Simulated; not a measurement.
# Pb2O6Rb4, PBE: a self-consistent calculation at fixed positions

Program: an electronic-structure code (development build), plane waves with its own PAW datasets. The cell is a slab in vacuum. It was generated, and needn't be a real material.

## Input

Lengths are in Å, energies in eV and positions fractional. Keys for the starting density, mixing and convergence are left out.

```yaml
crystal:
  lattice:
    - [6.443931, 0.0, 0.0]
    - [2.313904, -6.049202, 0.0]
    - [0.0, 0.0, 16.177295]
  atoms:
    - { symbol: Pb, position: [0.928976, 0.094624, 0.143315] }
    - { symbol: Pb, position: [0.128911, 0.896974, 0.302925] }
    - { symbol: O, position: [0.138845, 0.060005, 0.227081] }
    - { symbol: O, position: [0.879329, 0.852913, 0.049801] }
    - { symbol: O, position: [0.870716, 0.885744, 0.219181] }
    - { symbol: O, position: [0.084232, 0.116042, 0.044905] }
    - { symbol: O, position: [0.594786, 0.398341, 0.153765] }
    - { symbol: O, position: [0.428244, 0.574667, 0.339649] }
    - { symbol: Rb, position: [0.228973, 0.488768, 0.119615] }
    - { symbol: Rb, position: [0.845928, 0.467242, 0.311829] }
    - { symbol: Rb, position: [0.540972, 0.829489, 0.141498] }
    - { symbol: Rb, position: [0.505337, 0.17226, 0.300948] }
kpoints:
  mp_grid: { grid: [3, 3, 1], shift: [0.5, 0.0, 0.0] }
magnetization:
  spin_polarized: false
scf:
  occupations: { method: fermi_dirac }
  lower_state_search: "off"
hamiltonian:
  pseudopotentials: { kind: paw }
  xc: pbe
basis:
  ecutwfc: 420
```

## Result

- Free energy: -40273.3119 eV per cell, -3356.1093 eV per atom (its zero depends on the PAW datasets)
- Energy extrapolated to zero smearing: -40273.1357 eV per cell
- Valence electrons: 100
- k-points at the start of the run: 5
- Spin: not polarised

Electrons near each atom are the smooth valence density's integral over a sphere (radii in Å: Pb 1.40, O 0.95, Rb 1.40). The spheres may overlap, only waves up to 11 Å⁻¹ are summed, and the values aren't ionic charges.

| Atom | Electrons |
|---|---|
| Pb 1 | 12.86 |
| Pb 2 | 13.15 |
| O 3 | 6.21 |
| O 4 | 5.36 |
| O 5 | 5.73 |
| O 6 | 5.51 |
| O 7 | 5.52 |
| O 8 | 5.45 |
| Rb 9 | 7.55 |
| Rb 10 | 7.49 |
| Rb 11 | 7.52 |
| Rb 12 | 7.52 |

Long-wave Fourier components of the smooth valence density, as its integral over the cell times exp(-iG·r), in electrons:

| h k l | d, Å | Re | Im |
|---|---|---|---|
| 0 0 1 | 16.177 | 23.6 | -77.5 |
| 0 0 2 | 8.089 | -31.5 | -20.3 |
| 0 1 0 | 6.049 | 19.0 | 0.28 |
| 1 0 0 | 6.019 | 16.0 | -0.95 |
| 0 1 1 | 5.666 | 10.7 | -16.5 |
| 0 1 -1 | 5.666 | 10.3 | 11.3 |
| 1 0 1 | 5.641 | 9.90 | -5.33 |
| 1 0 -1 | 5.641 | 12.0 | 13.5 |
| 0 0 3 | 5.392 | 2.61 | -1.37 |
| 1 1 0 | 5.322 | 24.9 | -1.10 |
| 1 1 1 | 5.055 | 0.97 | -18.3 |
| 1 1 -1 | 5.055 | 4.02 | 23.0 |
| 0 1 2 | 4.844 | -10.9 | -10.1 |
| 0 1 -2 | 4.844 | -1.92 | 9.63 |

This state isn't known to be the ground state.
